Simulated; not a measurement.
# K2Cl2GeBaGaH, PBE: a self-consistent calculation at fixed positions

Program: an electronic-structure code (development build), plane waves with its own PAW datasets. The cell is a stack of two films. It was generated, and needn't be a real material.

## Input

Lengths are in Å, energies in eV and positions fractional. Keys for the starting density, mixing and convergence are left out.

```yaml
crystal:
  lattice:
    - [4.55407, -0.096779, -0.115896]
    - [2.193222, 3.755324, -0.020206]
    - [-0.342427, 0.128763, 12.987723]
  atoms:
    - { symbol: K, position: [0.912731, 0.645273, 0.072249] }
    - { symbol: K, position: [0.269894, 0.003412, 0.353469] }
    - { symbol: Cl, position: [0.561616, 0.332377, 0.219437] }
    - { symbol: Cl, position: [0.930949, 0.636477, 0.505544] }
    - { symbol: Ge, position: [0.824124, 0.437481, 0.669022] }
    - { symbol: Ba, position: [0.478071, 0.081266, 0.883213] }
    - { symbol: Ga, position: [0.1723, 0.734422, 0.719607] }
    - { symbol: H, position: [0.15204, 0.770322, 0.845423] }
kpoints:
  mp_grid: { grid: [5, 5, 2], shift: [0.5, 0.0, 0.5] }
magnetization:
  spin_polarized: false
scf:
  occupations: { method: fermi_dirac }
  lower_state_search: "off"
hamiltonian:
  pseudopotentials: { kind: paw }
  xc: pbe
basis:
  ecutwfc: 420
```

## Result

- Free energy: -19283.2912 eV per cell, -2410.4114 eV per atom (its zero depends on the PAW datasets)
- Energy extrapolated to zero smearing: -19283.2219 eV per cell
- Valence electrons: 70
- k-points at the start of the run: 25
- Spin: not polarised

Electrons near each atom are the smooth valence density's integral over a sphere (radii in Å: K 1.40, Cl 1.28, Ge 1.40, Ba 1.40, Ga 1.40, H 0.66). The spheres may overlap, only waves up to 11 Å⁻¹ are summed, and the values aren't ionic charges.

| Atom | Electrons |
|---|---|
| K 1 | 7.87 |
| K 2 | 7.83 |
| Cl 3 | 6.22 |
| Cl 4 | 6.22 |
| Ge 5 | 12.77 |
| Ba 6 | 7.43 |
| Ga 7 | 12.12 |
| H 8 | 0.69 |

Long-wave Fourier components of the smooth valence density, as its integral over the cell times exp(-iG·r), in electrons:

| h k l | d, Å | Re | Im |
|---|---|---|---|
| 0 0 1 | 12.973 | -4.59 | 14.4 |
| 0 0 2 | 6.487 | -14.2 | -8.12 |
| 0 0 3 | 4.324 | 12.5 | -8.65 |
| 1 0 0 | 3.977 | 9.52 | 0.23 |
| 1 0 -1 | 3.861 | -6.25 | -7.97 |
| 1 1 0 | 3.831 | -3.08 | -2.10 |
| 0 1 0 | 3.801 | -9.58 | 8.44 |
| 1 0 1 | 3.746 | -6.75 | 9.73 |
| 1 1 -1 | 3.708 | -4.98 | 5.09 |
| 0 1 1 | 3.665 | -3.66 | -8.71 |
| 1 1 1 | 3.640 | -2.20 | 14.3 |
| 0 1 -1 | 3.630 | 11.0 | 6.88 |
| 1 0 -2 | 3.475 | -11.0 | 19.6 |
| 1 1 -2 | 3.349 | -16.6 | 5.67 |

This state isn't known to be the ground state.
